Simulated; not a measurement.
# Br8Ta2, a composed functional: a self-consistent calculation at fixed positions

Program: an electronic-structure code (development build), plane waves with its own PAW datasets. The cell is a known structure type with other elements put in, at an estimated volume. It was generated, and needn't be a real material.

## Input

Lengths are in Å, energies in eV and positions fractional. Keys for the starting density, mixing and convergence are left out.

```yaml
crystal:
  lattice:
    - [0.0, 7.159753, 0.0]
    - [6.286845, -3.579877, 0.0]
    - [-0.580209, 3.579877, -6.443376]
  atoms:
    - { symbol: Br, position: [0.1871, 0.2105, 0.8363] }
    - { symbol: Br, position: [0.8129, 0.7895, 0.1637] }
    - { symbol: Br, position: [0.2871, 0.7597, 0.1855] }
    - { symbol: Br, position: [0.7129, 0.2403, 0.8145] }
    - { symbol: Br, position: [0.2792, 0.7443, 0.6983] }
    - { symbol: Br, position: [0.2332, 0.2557, 0.3017] }
    - { symbol: Br, position: [0.7208, 0.2557, 0.3017] }
    - { symbol: Br, position: [0.7668, 0.7443, 0.6983] }
    - { symbol: Ta, position: [0.27974, 0.0, 0.0] }
    - { symbol: Ta, position: [0.72026, 0.0, 0.0] }
kpoints:
  mp_grid: { grid: [3, 3, 3], shift: [0.0, 0.5, 0.0] }
magnetization:
  spin_polarized: false
scf:
  occupations: { method: fermi_dirac }
  lower_state_search: "off"
hamiltonian:
  pseudopotentials: { kind: paw }
  xc: { exchange: r2scan, correlation: pbe }
basis:
  ecutwfc: 500
```

## Result

- Free energy: -42234.7793 eV per cell, -4223.4779 eV per atom (its zero depends on the PAW datasets)
- Energy extrapolated to zero smearing: -42234.7785 eV per cell
- Valence electrons: 82
- k-points at the start of the run: 10
- Spin: not polarised

Electrons near each atom are the smooth valence density's integral over a sphere (radii in Å: Br 1.40, Ta 1.40). The spheres may overlap, only waves up to 11 Å⁻¹ are summed, and the values aren't ionic charges.

| Atom | Electrons |
|---|---|
| Br 1 | 6.18 |
| Br 2 | 6.18 |
| Br 3 | 6.22 |
| Br 4 | 6.22 |
| Br 5 | 6.19 |
| Br 6 | 6.19 |
| Br 7 | 6.19 |
| Br 8 | 6.19 |
| Ta 9 | 11.12 |
| Ta 10 | 11.12 |

Long-wave Fourier components of the smooth valence density, as its integral over the cell times exp(-iG·r), in electrons:

| h k l | d, Å | Re | Im |
|---|---|---|---|
| 0 0 1 | 6.443 | 24.7 | 0.00 |
| 0 1 0 | 6.261 | 24.1 | 0.00 |
| 1 -1 1 | 5.699 | -3.02 | 0.00 |
| 1 0 0 | 5.699 | -3.02 | 0.00 |
| 1 0 1 | 5.503 | -3.50 | 0.00 |
| 1 -1 0 | 5.503 | -3.50 | 0.00 |
| 0 1 -1 | 4.706 | 22.0 | 0.00 |
| 0 1 1 | 4.302 | 17.5 | 0.00 |
| 1 -1 2 | 3.610 | -1.14 | 0.00 |
| 1 0 -1 | 3.610 | -1.14 | 0.00 |
| 2 -1 1 | 3.580 | -14.1 | 0.00 |
| 1 -2 1 | 3.545 | -1.86 | 0.00 |
| 1 1 0 | 3.545 | -1.86 | 0.00 |
| 1 0 2 | 3.462 | -1.70 | 0.00 |

This state isn't known to be the ground state.
